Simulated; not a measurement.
# Zn6As4, ωPBEh: a self-consistent calculation at fixed positions

Program: an electronic-structure code (development build), plane waves with its own PAW datasets. The cell is strained, with displaced atoms. It was generated, and needn't be a real material.

## Input

Lengths are in Å, energies in eV and positions fractional. Keys for the starting density, mixing and convergence are left out.

```yaml
crystal:
  lattice:
    - [5.964578, 0.00039, 0.035842]
    - [0.00039, 5.915801, 0.013546]
    - [0.035842, 0.013546, 5.872449]
  atoms:
    - { symbol: Zn, position: [0.985765, 0.499403, 0.516416] }
    - { symbol: Zn, position: [0.023175, 0.556321, 0.990634] }
    - { symbol: Zn, position: [0.488006, 0.998126, 0.495006] }
    - { symbol: Zn, position: [0.997386, 0.041578, 0.51071] }
    - { symbol: Zn, position: [0.507596, 0.987595, 0.951991] }
    - { symbol: Zn, position: [0.506899, 0.529779, 0.013784] }
    - { symbol: As, position: [0.265391, 0.200907, 0.263321] }
    - { symbol: As, position: [0.270304, 0.732772, 0.743508] }
    - { symbol: As, position: [0.771964, 0.709025, 0.214692] }
    - { symbol: As, position: [0.761712, 0.271098, 0.772457] }
kpoints:
  mp_grid: { grid: [2, 2, 2], shift: [0, 0, 0] }
magnetization:
  spin_polarized: false
scf:
  occupations: { method: fermi_dirac }
hamiltonian:
  pseudopotentials: { kind: paw }
  xc: wpbeh
basis:
  ecutwfc: 420
```

## Result

The hybrid ran on the mesh above. Its free energy and density were then corrected to a 3×3×3 mesh, by adding the change that a PBE run showed between the two meshes.

- Free energy: -39341.8736 eV per cell, -3934.1874 eV per atom (its zero depends on the PAW datasets)
- Valence electrons: 132
- k-points at the start of the run: 8
- Spin: not polarised

Electrons near each atom are the smooth valence density's integral over a sphere (radii in Å: Zn 1.40, As 1.40). The spheres may overlap, only waves up to 11 Å⁻¹ are summed, and the values aren't ionic charges.

| Atom | Electrons |
|---|---|
| Zn 1 | 11.26 |
| Zn 2 | 11.53 |
| Zn 3 | 11.33 |
| Zn 4 | 11.22 |
| Zn 5 | 11.26 |
| Zn 6 | 11.40 |
| As 7 | 14.22 |
| As 8 | 14.35 |
| As 9 | 14.36 |
| As 10 | 14.25 |

Long-wave Fourier components of the smooth valence density, as its integral over the cell times exp(-iG·r), in electrons:

| h k l | d, Å | Re | Im |
|---|---|---|---|
| 1 0 0 | 5.964 | -0.28 | -0.24 |
| 0 1 0 | 5.916 | -2.11 | 4.01 |
| 0 0 1 | 5.872 | 2.72 | 4.53 |
| 1 0 1 | 4.210 | -18.5 | 4.38 |
| 1 1 0 | 4.200 | -18.4 | -8.75 |
| 1 -1 0 | 4.200 | -21.0 | -5.58 |
| 0 1 1 | 4.177 | -20.0 | 8.73 |
| 1 0 -1 | 4.159 | -17.7 | 5.62 |
| 0 1 -1 | 4.158 | -19.4 | 10.8 |
| 1 1 1 | 3.436 | -0.31 | 44.3 |
| 1 -1 1 | 3.425 | -9.53 | -46.7 |
| 1 -1 -1 | 3.408 | 11.7 | 43.8 |
| 1 1 -1 | 3.397 | 2.29 | -33.3 |
| 2 0 0 | 2.982 | 10.5 | 7.86 |

This state isn't known to be the ground state.
